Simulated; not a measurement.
# Sb2S2, PBE: a self-consistent calculation at fixed positions

Program: an electronic-structure code (development build), plane waves with its own PAW datasets. The cell is a known structure type with other elements put in, at an estimated volume. It was generated, and needn't be a real material.

## Input

Lengths are in Å, energies in eV and positions fractional. Keys for the starting density, mixing and convergence are left out.

```yaml
crystal:
  lattice:
    - [2.144801, 3.714903, 0.0]
    - [-2.144801, 3.714903, 0.0]
    - [0.0, 0.0, 7.037966]
  atoms:
    - { symbol: Sb, position: [0.33333, 0.33334, 0.0] }
    - { symbol: Sb, position: [0.66666, 0.66667, 0.5] }
    - { symbol: S, position: [0.33333, 0.33334, 0.385] }
    - { symbol: S, position: [0.66666, 0.66667, 0.885] }
kpoints:
  mp_grid: { grid: [5, 5, 3], shift: [0.0, 0.0, 0.5] }
magnetization:
  spin_polarized: false
scf:
  occupations: { method: cold, width: 0.109 }
  lower_state_search: "off"
hamiltonian:
  pseudopotentials: { kind: paw }
  xc: pbe
basis:
  ecutwfc: 420
```

## Result

- Free energy: -14771.0440 eV per cell, -3692.7610 eV per atom (its zero depends on the PAW datasets)
- Energy extrapolated to zero smearing: -14771.0425 eV per cell
- Valence electrons: 42
- k-points at the start of the run: 10
- Spin: not polarised

Electrons near each atom are the smooth valence density's integral over a sphere (radii in Å: Sb 1.40, S 1.32). The spheres may overlap, only waves up to 11 Å⁻¹ are summed, and the values aren't ionic charges.

| Atom | Electrons |
|---|---|
| Sb 1 | 13.00 |
| Sb 2 | 13.00 |
| S 3 | 5.32 |
| S 4 | 5.32 |

Long-wave Fourier components of the smooth valence density, as its integral over the cell times exp(-iG·r), in electrons:

| h k l | d, Å | Re | Im |
|---|---|---|---|
| 0 1 0 | 3.715 | -13.8 | 0.00 |
| 1 0 0 | 3.715 | -13.8 | 0.00 |
| 1 1 0 | 3.715 | -13.8 | 0.00 |
| 0 0 2 | 3.519 | 20.6 | 6.54 |
| 0 1 1 | 3.285 | -3.40 | -12.5 |
| 0 1 -1 | 3.285 | 3.40 | -12.5 |
| 1 0 1 | 3.285 | -3.40 | -12.5 |
| 1 0 -1 | 3.285 | 3.40 | -12.5 |
| 1 1 1 | 3.285 | 3.40 | 12.5 |
| 1 1 -1 | 3.285 | -3.40 | 12.5 |
| 1 0 2 | 2.555 | -7.93 | -1.82 |
| 1 0 -2 | 2.555 | -7.93 | 1.82 |
| 0 1 2 | 2.555 | -7.93 | -1.82 |
| 0 1 -2 | 2.555 | -7.93 | 1.82 |

This state isn't known to be the ground state.
